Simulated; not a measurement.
# Sr2Zr2F12, a composed functional: a self-consistent calculation at fixed positions

Program: an electronic-structure code (development build), plane waves with its own PAW datasets. The cell is a known structure type with other elements put in, at an estimated volume, with no exact symmetry. It was generated, and needn't be a real material.

## Input

Lengths are in Å, energies in eV and positions fractional. Keys for the starting density, mixing and convergence are left out.

```yaml
crystal:
  lattice:
    - [5.4412711, 0.01400529, -0.01473892]
    - [0.01400529, 5.35593692, -0.10153735]
    - [-0.0215667, -0.14856903, 7.97208]
  atoms:
    - { symbol: Sr, position: [0.992018, 0.99911, 0.500852] }
    - { symbol: Sr, position: [0.000848, 0.001414, 0.002141] }
    - { symbol: Zr, position: [0.530416, 0.495426, 0.762249] }
    - { symbol: Zr, position: [0.496411, 0.51062, 0.24995] }
    - { symbol: F, position: [0.216276, 0.271956, 0.317448] }
    - { symbol: F, position: [0.734143, 0.21944, 0.820033] }
    - { symbol: F, position: [0.786236, 0.732936, 0.320894] }
    - { symbol: F, position: [0.254921, 0.795885, 0.81215] }
    - { symbol: F, position: [0.789195, 0.736239, 0.691289] }
    - { symbol: F, position: [0.25134, 0.79384, 0.174355] }
    - { symbol: F, position: [0.216656, 0.255846, 0.687561] }
    - { symbol: F, position: [0.746455, 0.213981, 0.181033] }
    - { symbol: F, position: [0.349134, 0.678508, 0.496216] }
    - { symbol: F, position: [0.325823, 0.350117, 0.002657] }
    - { symbol: F, position: [0.649294, 0.309284, 0.506519] }
    - { symbol: F, position: [0.695249, 0.665275, 0.995512] }
kpoints:
  mp_grid: { grid: [4, 4, 3], shift: [0.0, 0.0, 0.0] }
magnetization:
  spin_polarized: false
scf:
  occupations: { method: methfessel_paxton, width: 0.0354 }
  lower_state_search: "off"
hamiltonian:
  pseudopotentials: { kind: paw }
  xc: { exchange: r2scan, correlation: pbe }
basis:
  ecutwfc: 500
```

## Result

- Free energy: -25245.7025 eV per cell, -1577.8564 eV per atom (its zero depends on the PAW datasets)
- Energy extrapolated to zero smearing: -25245.7025 eV per cell
- Valence electrons: 128
- k-points at the start of the run: 26
- Spin: not polarised

Electrons near each atom are the smooth valence density's integral over a sphere (radii in Å: Sr 1.40, Zr 1.40, F 0.96). The spheres may overlap, only waves up to 11 Å⁻¹ are summed, and the values aren't ionic charges.

| Atom | Electrons |
|---|---|
| Sr 1 | 8.06 |
| Sr 2 | 8.13 |
| Zr 3 | 9.95 |
| Zr 4 | 9.76 |
| F 5 | 6.77 |
| F 6 | 6.83 |
| F 7 | 6.79 |
| F 8 | 6.76 |
| F 9 | 6.79 |
| F 10 | 6.78 |
| F 11 | 6.76 |
| F 12 | 6.78 |
| F 13 | 6.74 |
| F 14 | 6.75 |
| F 15 | 6.75 |
| F 16 | 6.76 |

Long-wave Fourier components of the smooth valence density, as the integral over the cell of the density times exp(-iG·r), in electrons:

| h k l | d, Å | Re | Im |
|---|---|---|---|
| 0 0 1 | 7.968 | 1.44 | 0.65 |
| 1 0 0 | 5.441 | -11.1 | 1.85 |
| 0 1 0 | 5.353 | -11.5 | 0.21 |
| 0 1 -1 | 4.523 | 0.48 | -0.19 |
| 1 0 -1 | 4.504 | 1.18 | 0.60 |
| 1 0 1 | 4.482 | -2.84 | -0.21 |
| 0 1 1 | 4.368 | 1.68 | 0.84 |
| 0 0 2 | 3.984 | -10.5 | 1.10 |
| 1 1 0 | 3.826 | 30.4 | -0.12 |
| 1 -1 0 | 3.806 | 30.8 | -2.44 |
| 1 1 -1 | 3.490 | 0.20 | -0.19 |
| 1 -1 1 | 3.466 | 3.07 | -1.21 |
| 1 1 1 | 3.408 | 2.72 | -0.62 |
| 1 -1 -1 | 3.404 | -4.08 | -1.12 |

This state isn't known to be the ground state.
